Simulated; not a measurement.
# S6Tl5B2, PBE: a self-consistent calculation at fixed positions

Program: an electronic-structure code (development build), plane waves with its own PAW datasets. The cell is a crystal's, with a point defect. It was generated, and needn't be a real material.

## Input

Lengths are in Å, energies in eV and positions fractional. Keys for the starting density, mixing and convergence are left out.

```yaml
crystal:
  lattice:
    - [5.403069, -0.045992, -0.015792]
    - [-0.08194, 9.850771, 0.015438]
    - [-0.958199, 0.018534, 6.706491]
  atoms:
    - { symbol: S, position: [0.688966, 0.256861, 0.436181] }
    - { symbol: S, position: [0.338236, 0.745337, 0.557037] }
    - { symbol: Tl, position: [0.74786, 0.569874, 0.323128] }
    - { symbol: Tl, position: [0.292403, 0.437003, 0.690421] }
    - { symbol: Tl, position: [0.749029, 0.944803, 0.343258] }
    - { symbol: B, position: [0.397103, 0.252842, 0.266745] }
    - { symbol: B, position: [0.613019, 0.754247, 0.743238] }
    - { symbol: S, position: [0.255559, 0.093236, 0.178297] }
    - { symbol: S, position: [0.769458, 0.588205, 0.826786] }
    - { symbol: S, position: [0.767007, 0.921181, 0.828006] }
    - { symbol: S, position: [0.235393, 0.404178, 0.170736] }
    - { symbol: Tl, position: [0.816503, 0.251037, 0.964984] }
    - { symbol: Tl, position: [0.159319, 0.755806, 0.044576] }
kpoints:
  mp_grid: { grid: [4, 2, 3], shift: [0.5, 0.0, 0.5] }
magnetization:
  spin_polarized: false
scf:
  occupations: { method: fermi_dirac, width: 0.0913 }
  lower_state_search: "off"
hamiltonian:
  pseudopotentials: { kind: paw }
  xc: pbe
basis:
  ecutwfc: 420
```

## Result

- Free energy: -62949.1645 eV per cell, -4842.2434 eV per atom (its zero depends on the PAW datasets)
- Energy extrapolated to zero smearing: -62949.0723 eV per cell
- Valence electrons: 107
- k-points at the start of the run: 12
- Spin: not polarised

Electrons near each atom are the smooth valence density's integral over a sphere (radii in Å: S 1.32, Tl 1.40, B 1.15). The spheres may overlap, only waves up to 11 Å⁻¹ are summed, and the values aren't ionic charges.

| Atom | Electrons |
|---|---|
| S 1 | 5.38 |
| S 2 | 5.38 |
| Tl 3 | 11.12 |
| Tl 4 | 11.14 |
| Tl 5 | 11.11 |
| B 6 | 3.35 |
| B 7 | 3.13 |
| S 8 | 5.39 |
| S 9 | 5.36 |
| S 10 | 5.31 |
| S 11 | 5.43 |
| Tl 12 | 11.15 |
| Tl 13 | 11.16 |

Long-wave Fourier components of the smooth valence density, as its integral over the cell times exp(-iG·r), in electrons:

| h k l | d, Å | Re | Im |
|---|---|---|---|
| 0 1 0 | 9.850 | -10.5 | 3.90 |
| 0 0 1 | 6.704 | 5.95 | -9.78 |
| 0 1 1 | 5.550 | 1.60 | -11.4 |
| 0 1 -1 | 5.534 | 4.10 | 5.87 |
| 1 0 0 | 5.346 | 0.35 | 11.8 |
| 0 2 0 | 4.925 | -4.24 | 6.73 |
| 1 -1 0 | 4.731 | 0.24 | 6.67 |
| 1 1 0 | 4.667 | 4.13 | 10.6 |
| 1 0 -1 | 4.509 | 7.86 | -3.20 |
| 1 -1 -1 | 4.124 | 2.15 | -5.00 |
| 1 1 -1 | 4.075 | 11.9 | -7.38 |
| 0 2 1 | 3.975 | -21.8 | -5.07 |
| 0 2 -1 | 3.963 | -8.39 | 1.70 |
| 1 0 1 | 3.913 | 18.7 | -6.95 |

This state isn't known to be the ground state.
